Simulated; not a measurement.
# Be4Pd4Nb7Ni7, r2SCAN: a self-consistent calculation at fixed positions

Program: an electronic-structure code (development build), plane waves with its own PAW datasets. The cell is a stack of two films. It was generated, and needn't be a real material.

## Input

Lengths are in Å, energies in eV and positions fractional. Keys for the starting density, mixing and convergence are left out.

```yaml
crystal:
  lattice:
    - [3.09564, 0.002724, 0.006113]
    - [0.834655, -2.865991, 0.001567]
    - [0.062325, 0.000947, 31.584634]
  atoms:
    - { symbol: Be, position: [0.573461, 0.476384, 0.021846] }
    - { symbol: Be, position: [0.590762, 0.497123, 0.102506] }
    - { symbol: Be, position: [0.56789, 0.477137, 0.185177] }
    - { symbol: Be, position: [0.56821, 0.463293, 0.2665] }
    - { symbol: Pd, position: [0.073686, 0.982339, 0.061048] }
    - { symbol: Pd, position: [0.082617, 0.959765, 0.1433] }
    - { symbol: Pd, position: [0.091007, 0.987399, 0.225527] }
    - { symbol: Pd, position: [0.068148, 0.965085, 0.308717] }
    - { symbol: Nb, position: [0.195199, 0.048202, 0.403554] }
    - { symbol: Nb, position: [0.515709, 0.382511, 0.498575] }
    - { symbol: Nb, position: [0.853034, 0.715877, 0.594134] }
    - { symbol: Nb, position: [0.189368, 0.058156, 0.688275] }
    - { symbol: Nb, position: [0.515687, 0.384401, 0.78277] }
    - { symbol: Nb, position: [0.863706, 0.720195, 0.87702] }
    - { symbol: Nb, position: [0.192001, 0.055664, 0.972449] }
    - { symbol: Ni, position: [0.542626, 0.380411, 0.356167] }
    - { symbol: Ni, position: [0.850808, 0.729075, 0.451925] }
    - { symbol: Ni, position: [0.183234, 0.053769, 0.545619] }
    - { symbol: Ni, position: [0.519757, 0.369436, 0.63947] }
    - { symbol: Ni, position: [0.871312, 0.728788, 0.735811] }
    - { symbol: Ni, position: [0.180887, 0.059962, 0.829822] }
    - { symbol: Ni, position: [0.515593, 0.385211, 0.923961] }
kpoints:
  mp_grid: { grid: [6, 6, 1], shift: [0.0, 0.0, 0.5] }
magnetization:
  spin_polarized: false
scf:
  occupations: { method: fermi_dirac }
  lower_state_search: "off"
hamiltonian:
  pseudopotentials: { kind: paw }
  xc: r2scan
basis:
  ecutwfc: 500
```

## Result

- Free energy: -101171.9709 eV per cell, -4598.7260 eV per atom (its zero depends on the PAW datasets)
- Energy extrapolated to zero smearing: -101171.7807 eV per cell
- Valence electrons: 297
- k-points at the start of the run: 20
- Spin: not polarised

Electrons near each atom are the smooth valence density's integral over a sphere (radii in Å: Be 1.31, Pd 1.40, Nb 1.40, Ni 1.38). The spheres may overlap, only waves up to 11 Å⁻¹ are summed, and the values aren't ionic charges.

| Atom | Electrons |
|---|---|
| Be 1 | 2.40 |
| Be 2 | 2.32 |
| Be 3 | 2.32 |
| Be 4 | 2.26 |
| Pd 5 | 17.64 |
| Pd 6 | 17.64 |
| Pd 7 | 17.64 |
| Pd 8 | 17.61 |
| Nb 9 | 11.79 |
| Nb 10 | 11.87 |
| Nb 11 | 11.87 |
| Nb 12 | 11.87 |
| Nb 13 | 11.84 |
| Nb 14 | 11.85 |
| Nb 15 | 11.65 |
| Ni 16 | 18.28 |
| Ni 17 | 18.65 |
| Ni 18 | 18.64 |
| Ni 19 | 18.73 |
| Ni 20 | 18.68 |
| Ni 21 | 18.73 |
| Ni 22 | 18.63 |

Long-wave Fourier components of the smooth valence density, as its integral over the cell times exp(-iG·r), in electrons:

| h k l | d, Å | Re | Im |
|---|---|---|---|
| 0 0 1 | 31.584 | -20.3 | 16.4 |
| 0 0 2 | 15.792 | -3.19 | 13.8 |
| 0 0 3 | 10.528 | -2.74 | 0.07 |
| 0 0 4 | 7.896 | -12.7 | -0.77 |
| 0 0 5 | 6.317 | -8.28 | 8.55 |
| 0 0 6 | 5.264 | -1.57 | 0.42 |
| 0 0 7 | 4.512 | -15.9 | -6.86 |
| 0 0 8 | 3.948 | -14.1 | 10.5 |
| 0 0 9 | 3.509 | -2.25 | -0.29 |
| 0 0 10 | 3.158 | -43.5 | -31.8 |
| 1 0 0 | 2.973 | 29.5 | -25.4 |
| 1 0 1 | 2.961 | -0.89 | -36.8 |
| 1 0 -1 | 2.959 | 22.4 | 7.82 |
| 1 0 2 | 2.924 | -20.4 | -17.8 |

This state isn't known to be the ground state.
